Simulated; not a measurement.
# SrAs4Rh6, a composed functional: a self-consistent calculation at fixed positions

Program: an electronic-structure code (development build), plane waves with its own PAW datasets. The cell matches entry 1522256 of the Crystallography Open Database, at 1.019 times its volume per atom.

## Input

Lengths are in Å, energies in eV and positions fractional. Keys for the starting density, mixing and convergence are left out.

```yaml
crystal:
  lattice:
    - [7.26043962, 0.0, 0.0]
    - [-3.63021981, 6.28772791, 0.0]
    - [0.0, 0.0, 3.8476103]
  atoms:
    - { symbol: Sr, position: [0.0, 0.0, 0.0] }
    - { symbol: As, position: [0.8095, 0.1905, 0.5] }
    - { symbol: As, position: [0.381, 0.1905, 0.5] }
    - { symbol: As, position: [0.8095, 0.619, 0.5] }
    - { symbol: Rh, position: [0.5347, 0.4653, 0.0] }
    - { symbol: Rh, position: [0.9306, 0.4653, 0.0] }
    - { symbol: Rh, position: [0.5347, 0.0694, 0.0] }
    - { symbol: As, position: [0.3333, 0.6667, 0.0] }
    - { symbol: Rh, position: [0.2022, 0.7978, 0.5] }
    - { symbol: Rh, position: [0.5956, 0.7978, 0.5] }
    - { symbol: Rh, position: [0.2022, 0.4044, 0.5] }
kpoints:
  mp_grid: { grid: [3, 3, 5], shift: [0.0, 0.0, 0.0] }
magnetization:
  spin_polarized: false
scf:
  occupations: { method: fermi_dirac, width: 0.1298 }
  lower_state_search: "off"
hamiltonian:
  pseudopotentials: { kind: paw }
  xc:
    exchange: { pbe: { weight: 1.0, kappa: 1.016, mu: 0.1326 } }
    correlation: pbesol
basis:
  ecutwfc: 420
```

## Result

- Free energy: -60864.3420 eV per cell, -5533.1220 eV per atom (its zero depends on the PAW datasets)
- Energy extrapolated to zero smearing: -60864.1909 eV per cell
- Valence electrons: 172
- k-points at the start of the run: 12
- Spin: not polarised

Electrons near each atom are the smooth valence density's integral over a sphere (radii in Å: Sr 1.40, As 1.40, Rh 1.40). The spheres may overlap, only waves up to 11 Å⁻¹ are summed, and the values aren't ionic charges.

| Atom | Electrons |
|---|---|
| Sr 1 | 8.21 |
| As 2 | 14.37 |
| As 3 | 14.37 |
| As 4 | 14.37 |
| Rh 5 | 16.37 |
| Rh 6 | 16.37 |
| Rh 7 | 16.37 |
| As 8 | 14.60 |
| Rh 9 | 16.45 |
| Rh 10 | 16.45 |
| Rh 11 | 16.45 |

Long-wave Fourier components of the smooth valence density, as its integral over the cell times exp(-iG·r), in electrons:

| h k l | d, Å | Re | Im |
|---|---|---|---|
| 1 0 0 | 6.288 | -18.0 | -3.18 |
| 0 1 0 | 6.288 | -18.0 | 3.18 |
| 1 -1 0 | 6.288 | -18.1 | 3.18 |
| 0 0 1 | 3.848 | -17.1 | 0.00 |
| 1 1 0 | 3.630 | -6.35 | 0.00 |
| 2 -1 0 | 3.630 | -6.35 | 0.01 |
| 1 -2 0 | 3.630 | -6.35 | 0.01 |
| 0 1 1 | 3.282 | -9.53 | -3.62 |
| 0 1 -1 | 3.282 | -9.53 | -3.62 |
| 1 0 1 | 3.282 | -9.53 | 3.62 |
| 1 0 -1 | 3.282 | -9.53 | 3.62 |
| 1 -1 1 | 3.282 | -9.54 | -3.62 |
| 1 -1 -1 | 3.282 | -9.54 | -3.62 |
| 2 0 0 | 3.144 | -1.69 | 9.32 |

This state isn't known to be the ground state.
